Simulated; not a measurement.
# As4La4, a composed functional: a self-consistent calculation at fixed positions

Program: an electronic-structure code (development build), plane waves with its own PAW datasets. The cell is strained, with displaced atoms. It was generated, and needn't be a real material.

## Input

Lengths are in Å, energies in eV and positions fractional. Keys for the starting density, mixing and convergence are left out.

```yaml
crystal:
  lattice:
    - [-3.080312, 2.978233, 5.937348]
    - [3.135126, -2.866574, 5.908926]
    - [3.058949, 2.873633, 0.041618]
  atoms:
    - { symbol: As, position: [0.967376, 0.987885, 0.984909] }
    - { symbol: As, position: [0.968929, 0.48698, 0.507807] }
    - { symbol: As, position: [0.451577, 0.984592, 0.464846] }
    - { symbol: As, position: [0.540722, 0.507577, 0.013661] }
    - { symbol: La, position: [0.257665, 0.206118, 0.003272] }
    - { symbol: La, position: [0.274233, 0.732118, 0.538464] }
    - { symbol: La, position: [0.722403, 0.246572, 0.475763] }
    - { symbol: La, position: [0.788724, 0.73401, 0.925685] }
kpoints:
  mp_grid: { grid: [3, 3, 4], shift: [0.0, 0.5, 0.0] }
magnetization:
  spin_polarized: false
scf:
  occupations: { method: fermi_dirac, width: 0.0336 }
  lower_state_search: "off"
hamiltonian:
  pseudopotentials: { kind: paw }
  xc: { exchange: { rpw86: 0.14, b88: 0.86 }, correlation: lda }
basis:
  ecutwfc: 420
```

## Result

- Free energy: -45011.0765 eV per cell, -5626.3846 eV per atom (its zero depends on the PAW datasets)
- Energy extrapolated to zero smearing: -45011.0765 eV per cell
- Valence electrons: 104
- k-points at the start of the run: 19
- Spin: not polarised

Electrons near each atom are the smooth valence density's integral over a sphere (radii in Å: As 1.40, La 1.40). The spheres may overlap, only waves up to 11 Å⁻¹ are summed, and the values aren't ionic charges.

| Atom | Electrons |
|---|---|
| As 1 | 14.42 |
| As 2 | 14.39 |
| As 3 | 14.58 |
| As 4 | 14.46 |
| La 5 | 8.35 |
| La 6 | 8.36 |
| La 7 | 8.36 |
| La 8 | 8.47 |

Long-wave Fourier components of the smooth valence density, as its integral over the cell times exp(-iG·r), in electrons:

| h k l | d, Å | Re | Im |
|---|---|---|---|
| 1 0 0 | 6.939 | -0.57 | 4.65 |
| 0 1 0 | 6.889 | 0.64 | 2.19 |
| 1 1 0 | 5.922 | 0.57 | -8.76 |
| 1 -1 0 | 4.258 | -0.40 | -8.43 |
| 0 0 1 | 4.188 | -0.19 | 1.29 |
| 0 1 1 | 3.681 | -2.77 | -0.45 |
| 1 0 -1 | 3.649 | 3.44 | 0.11 |
| 2 1 0 | 3.592 | -6.97 | 13.7 |
| 1 2 0 | 3.571 | -1.41 | 5.85 |
| 1 0 1 | 3.526 | 0.86 | 11.0 |
| 0 1 -1 | 3.484 | 5.77 | 2.43 |
| 2 0 0 | 3.470 | 20.5 | 12.4 |
| 1 1 1 | 3.453 | 21.4 | 5.95 |
| 0 2 0 | 3.445 | 24.9 | -0.39 |

This state isn't known to be the ground state.
